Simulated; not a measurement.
# Cl6Ga2, a composed functional: a self-consistent calculation at fixed positions

Program: an electronic-structure code (development build), plane waves with its own PAW datasets. The cell is a crystal's, with a point defect. It was generated, and needn't be a real material.

## Input

Lengths are in Å, energies in eV and positions fractional. Keys for the starting density, mixing and convergence are left out.

```yaml
crystal:
  lattice:
    - [0.134913, 6.862654, 0.082139]
    - [5.779691, -3.313752, -0.122164]
    - [-1.676329, 3.32609, -5.843394]
  atoms:
    - { symbol: Cl, position: [0.729597, 0.010699, 0.012603] }
    - { symbol: Cl, position: [0.274584, 0.005176, 0.006322] }
    - { symbol: Ga, position: [0.302517, 0.169182, 0.576521] }
    - { symbol: Cl, position: [0.695153, 0.820414, 0.445861] }
    - { symbol: Cl, position: [0.17668, 0.553533, 0.196842] }
    - { symbol: Cl, position: [0.822434, 0.466004, 0.819874] }
    - { symbol: Cl, position: [0.346844, 0.923149, 0.227352] }
    - { symbol: Ga, position: [0.650022, 0.084354, 0.772481] }
kpoints:
  mp_grid: { grid: [2, 2, 2], shift: [0, 0, 0] }
magnetization:
  spin_polarized: false
scf:
  occupations: { method: cold, width: 0.1522 }
hamiltonian:
  pseudopotentials: { kind: paw }
  xc:
    exchange: pbe
    correlation: pbe
    exx: [{ coeff: 0.178, omega: 0.956 }, { coeff: 0.05 }]
basis:
  ecutwfc: 420
```

## Result

The hybrid ran on the mesh above. Its free energy and density were then corrected to a 3×3×3 mesh, by adding the change that a PBE run showed between the two meshes.

- Free energy: -14045.6830 eV per cell, -1755.7104 eV per atom (its zero depends on the PAW datasets)
- Valence electrons: 68
- k-points at the start of the run: 8
- Spin: not polarised

Electrons near each atom are the smooth valence density's integral over a sphere (radii in Å: Cl 1.28, Ga 1.40). The spheres may overlap, only waves up to 11 Å⁻¹ are summed, and the values aren't ionic charges.

| Atom | Electrons |
|---|---|
| Cl 1 | 6.31 |
| Cl 2 | 6.35 |
| Ga 3 | 11.68 |
| Cl 4 | 6.21 |
| Cl 5 | 6.12 |
| Cl 6 | 6.22 |
| Cl 7 | 6.53 |
| Ga 8 | 12.37 |

Long-wave Fourier components of the smooth valence density, as its integral over the cell times exp(-iG·r), in electrons:

| h k l | d, Å | Re | Im |
|---|---|---|---|
| 0 0 1 | 5.907 | 2.90 | 8.17 |
| 1 0 0 | 5.694 | -12.0 | -0.58 |
| 0 1 0 | 5.627 | 23.0 | -7.66 |
| 1 -1 1 | 5.449 | -10.9 | 0.76 |
| 1 0 1 | 4.989 | -11.5 | 1.08 |
| 1 -1 0 | 4.963 | -12.5 | -2.82 |
| 0 1 -1 | 4.768 | -14.6 | -2.82 |
| 0 1 1 | 3.616 | 15.6 | 8.62 |
| 1 0 -1 | 3.561 | 15.6 | 9.78 |
| 1 -1 2 | 3.449 | 15.7 | -8.89 |
| 1 1 0 | 3.445 | -17.6 | 4.33 |
| 2 -1 1 | 3.429 | 27.3 | -0.01 |
| 1 -2 1 | 3.327 | -16.6 | -3.22 |
| 1 -1 -1 | 3.088 | -16.2 | 6.09 |

This state isn't known to be the ground state.
